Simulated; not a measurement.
# Tb2Cu2Sb4, PBE: a self-consistent calculation at fixed positions

Program: an electronic-structure code (development build), plane waves with its own PAW datasets. The cell is strained, with displaced atoms. It was generated, and needn't be a real material.

## Input

Lengths are in Å, energies in eV and positions fractional. Keys for the starting density, mixing and convergence are left out.

```yaml
crystal:
  lattice:
    - [4.198552, 0.01831, 0.045143]
    - [0.01831, 4.261654, -0.079087]
    - [0.104873, -0.18373, 9.900559]
  atoms:
    - { symbol: Tb, position: [0.250779, 0.293469, 0.741043], spin: 6.0 }
    - { symbol: Tb, position: [0.765605, 0.804269, 0.250223], spin: -6.0 }
    - { symbol: Cu, position: [0.737719, 0.309823, 0.990465], spin: 1.0 }
    - { symbol: Cu, position: [0.215116, 0.794187, 0.995118], spin: -1.0 }
    - { symbol: Sb, position: [0.722851, 0.243928, 0.504137] }
    - { symbol: Sb, position: [0.293414, 0.779648, 0.494875] }
    - { symbol: Sb, position: [0.273657, 0.272733, 0.154896] }
    - { symbol: Sb, position: [0.78273, 0.742314, 0.833913] }
kpoints:
  mp_grid: { grid: [4, 4, 2], shift: [0.0, 0.5, 0.0] }
magnetization:
  spin_polarized: true
scf:
  occupations: { method: fermi_dirac, width: 0.0759 }
hamiltonian:
  pseudopotentials: { kind: paw }
  xc: pbe
basis:
  ecutwfc: 420
```

## Result

- Free energy: -59079.8196 eV per cell, -7384.9774 eV per atom (its zero depends on the PAW datasets)
- Energy extrapolated to zero smearing: -59079.7008 eV per cell
- Valence electrons: 136
- k-points at the start of the run: 16
- Spin: collinear
- Total spin moment of the cell: about 0.0 μB

Electrons near each atom are the smooth valence density's integral over a sphere (radii in Å: Tb 1.40, Cu 1.40, Sb 1.40). The spheres may overlap, only waves up to 11 Å⁻¹ are summed, and the values aren't ionic charges. The spin moments are the program's own, from other spheres that don't overlap.

| Atom | Electrons | Spin moment, μB |
|---|---|---|
| Tb 1 | 16.85 | 5.79 |
| Tb 2 | 16.81 | -5.80 |
| Cu 3 | 18.66 | 0.00 |
| Cu 4 | 18.66 | 0.00 |
| Sb 5 | 13.27 | 0.00 |
| Sb 6 | 13.25 | -0.01 |
| Sb 7 | 13.32 | 0.00 |
| Sb 8 | 13.37 | -0.01 |

Long-wave Fourier components of the smooth valence density, as its integral over the cell times exp(-iG·r), in electrons:

| h k l | d, Å | Re | Im |
|---|---|---|---|
| 0 0 1 | 9.894 | 22.7 | 2.09 |
| 0 0 2 | 4.947 | 17.0 | 0.83 |
| 0 1 0 | 4.259 | -0.25 | 0.12 |
| 1 0 0 | 4.198 | -0.62 | 0.40 |
| 0 1 -1 | 3.966 | -14.0 | 8.70 |
| 1 0 1 | 3.895 | 15.5 | 2.03 |
| 0 1 1 | 3.860 | 4.21 | -6.87 |
| 1 0 -1 | 3.835 | -1.15 | -1.73 |
| 0 0 3 | 3.298 | -5.71 | 2.09 |
| 0 1 -2 | 3.289 | 19.5 | -1.62 |
| 1 0 2 | 3.235 | -21.6 | 2.28 |
| 0 1 2 | 3.170 | -17.6 | 0.26 |
| 1 0 -2 | 3.167 | 14.2 | -3.61 |
| 1 1 0 | 3.004 | 6.41 | 4.80 |

This state isn't known to be the ground state. An open f shell has many self-consistent states, and a run often ends in a higher one.
